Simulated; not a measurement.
# Li4Be2Si2O8, a composed functional: a self-consistent calculation at fixed positions

Program: an electronic-structure code (development build), plane waves with its own PAW datasets. The cell is a known structure type with other elements put in, at an estimated volume, with no exact symmetry. It was generated, and needn't be a real material.

## Input

Lengths are in Å, energies in eV and positions fractional. Keys for the starting density, mixing and convergence are left out.

```yaml
crystal:
  lattice:
    - [4.67339657, -0.12837992, -0.00393572]
    - [-0.13578593, 4.81997111, 0.12539399]
    - [-0.04041566, 0.15625189, 5.99356507]
  atoms:
    - { symbol: Li, position: [0.987437, 0.140102, 0.577903] }
    - { symbol: Li, position: [0.496884, 0.847175, 0.067312] }
    - { symbol: Li, position: [0.546465, 0.314747, 0.761911] }
    - { symbol: Li, position: [0.978923, 0.723131, 0.246855] }
    - { symbol: Be, position: [0.518503, 0.317451, 0.218361] }
    - { symbol: Be, position: [0.043327, 0.675232, 0.758925] }
    - { symbol: Si, position: [0.954523, 0.173178, 0.995047] }
    - { symbol: Si, position: [0.507001, 0.838956, 0.504105] }
    - { symbol: O, position: [0.366986, 0.1424, 0.046986] }
    - { symbol: O, position: [0.847799, 0.847104, 0.576486] }
    - { symbol: O, position: [0.425061, 0.153708, 0.456064] }
    - { symbol: O, position: [0.900493, 0.819109, 0.923298] }
    - { symbol: O, position: [0.419405, 0.648102, 0.265427] }
    - { symbol: O, position: [0.907403, 0.351083, 0.762281] }
    - { symbol: O, position: [0.883689, 0.334883, 0.203218] }
    - { symbol: O, position: [0.343005, 0.66007, 0.730406] }
kpoints:
  mp_grid: { grid: [4, 4, 3], shift: [0.0, 0.0, 0.0] }
magnetization:
  spin_polarized: false
scf:
  occupations: { method: fermi_dirac }
  lower_state_search: "off"
hamiltonian:
  pseudopotentials: { kind: paw }
  xc:
    exchange: { pbe: { weight: 1.0, kappa: 0.982, mu: 0.1762 } }
    correlation: lyp
basis:
  ecutwfc: 420
```

## Result

- Free energy: -6796.8074 eV per cell, -424.8005 eV per atom (its zero depends on the PAW datasets)
- Energy extrapolated to zero smearing: -6796.8074 eV per cell
- Valence electrons: 72
- k-points at the start of the run: 26
- Spin: not polarised

Electrons near each atom are the smooth valence density's integral over a sphere (radii in Å: Li 1.40, Be 1.31, Si 1.40, O 0.95). The spheres may overlap, only waves up to 11 Å⁻¹ are summed, and the values aren't ionic charges.

| Atom | Electrons |
|---|---|
| Li 1 | 5.89 |
| Li 2 | 6.16 |
| Li 3 | 4.28 |
| Li 4 | 3.38 |
| Be 5 | 4.54 |
| Be 6 | 6.34 |
| Si 7 | 6.29 |
| Si 8 | 6.49 |
| O 9 | 5.87 |
| O 10 | 5.98 |
| O 11 | 5.92 |
| O 12 | 5.90 |
| O 13 | 5.87 |
| O 14 | 6.00 |
| O 15 | 5.91 |
| O 16 | 5.93 |

Long-wave Fourier components of the smooth valence density, as the integral over the cell of the density times exp(-iG·r), in electrons:

| h k l | d, Å | Re | Im |
|---|---|---|---|
| 0 0 1 | 5.987 | 1.44 | 2.64 |
| 0 1 0 | 4.810 | 2.47 | 0.79 |
| 1 0 0 | 4.668 | -0.25 | 2.12 |
| 0 1 1 | 3.848 | -3.88 | -1.73 |
| 1 0 -1 | 3.691 | 6.21 | -7.39 |
| 1 0 1 | 3.672 | 0.18 | 6.76 |
| 0 1 -1 | 3.658 | 1.45 | -1.61 |
| 1 -1 0 | 3.446 | -1.87 | 0.92 |
| 1 1 0 | 3.261 | -0.41 | -0.08 |
| 1 -1 -1 | 3.041 | -0.34 | -4.73 |
| 0 0 2 | 2.994 | -4.87 | -5.16 |
| 1 -1 1 | 2.935 | -3.74 | -0.53 |
| 1 1 1 | 2.902 | -6.09 | 0.05 |
| 1 1 -1 | 2.827 | 2.90 | -6.16 |

This state isn't known to be the ground state.
